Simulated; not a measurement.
# KYbSe2, LDA: a self-consistent calculation at fixed positions

Program: an electronic-structure code (development build), plane waves with its own PAW datasets. The cell is a known structure type with other elements put in, then strained and with its atoms displaced. It was generated, and needn't be a real material.

## Input

Lengths are in Å, energies in eV and positions fractional. Keys for the starting density, mixing and convergence are left out.

```yaml
crystal:
  lattice:
    - [4.23365, -0.008004, -0.010888]
    - [-2.123757, 3.566273, -0.012235]
    - [-0.015359, -2.412305, 7.724651]
  atoms:
    - { symbol: K, position: [0.058776, 0.044074, 0.977232] }
    - { symbol: Yb, position: [0.546801, 0.030365, 0.496828] }
    - { symbol: Se, position: [0.271216, 0.491933, 0.70095] }
    - { symbol: Se, position: [0.802639, 0.541248, 0.278014] }
kpoints:
  mp_grid: { grid: [5, 5, 3], shift: [0.5, 0.0, 0.0] }
magnetization:
  spin_polarized: false
scf:
  occupations: { method: fermi_dirac, width: 0.0176 }
  lower_state_search: "off"
hamiltonian:
  pseudopotentials: { kind: paw }
  xc: lda
basis:
  ecutwfc: 420
```

## Result

- Free energy: -25829.4193 eV per cell, -6457.3548 eV per atom (its zero depends on the PAW datasets)
- Energy extrapolated to zero smearing: -25829.4151 eV per cell
- Valence electrons: 65
- k-points at the start of the run: 38
- Spin: not polarised

Electrons near each atom are the smooth valence density's integral over a sphere (radii in Å: K 1.40, Yb 1.40, Se 1.40). The spheres may overlap, only waves up to 11 Å⁻¹ are summed, and the values aren't ionic charges.

| Atom | Electrons |
|---|---|
| K 1 | 7.85 |
| Yb 2 | 21.95 |
| Se 3 | 15.06 |
| Se 4 | 14.98 |

Long-wave Fourier components of the smooth valence density, as the integral over the cell of the density times exp(-iG·r), in electrons:

| h k l | d, Å | Re | Im |
|---|---|---|---|
| 0 0 1 | 7.713 | -21.6 | 0.21 |
| 0 0 2 | 3.856 | 2.28 | -0.49 |
| 1 -1 0 | 3.601 | -10.7 | 1.16 |
| 1 0 0 | 3.584 | -9.43 | 2.54 |
| 0 1 -1 | 3.526 | -10.1 | 1.04 |
| 1 -1 1 | 3.478 | -0.09 | 0.26 |
| 1 0 -1 | 3.476 | -0.79 | -1.32 |
| 0 1 0 | 3.395 | -0.58 | -2.44 |
| 1 -1 -1 | 3.083 | 42.4 | -7.35 |
| 1 0 1 | 3.064 | 41.5 | -9.09 |
| 0 1 -2 | 3.046 | 40.7 | -11.4 |
| 1 0 -2 | 2.871 | -3.78 | -0.55 |
| 1 -1 2 | 2.865 | -2.38 | 1.97 |
| 0 1 1 | 2.809 | -2.76 | 1.73 |

This state isn't known to be the ground state.
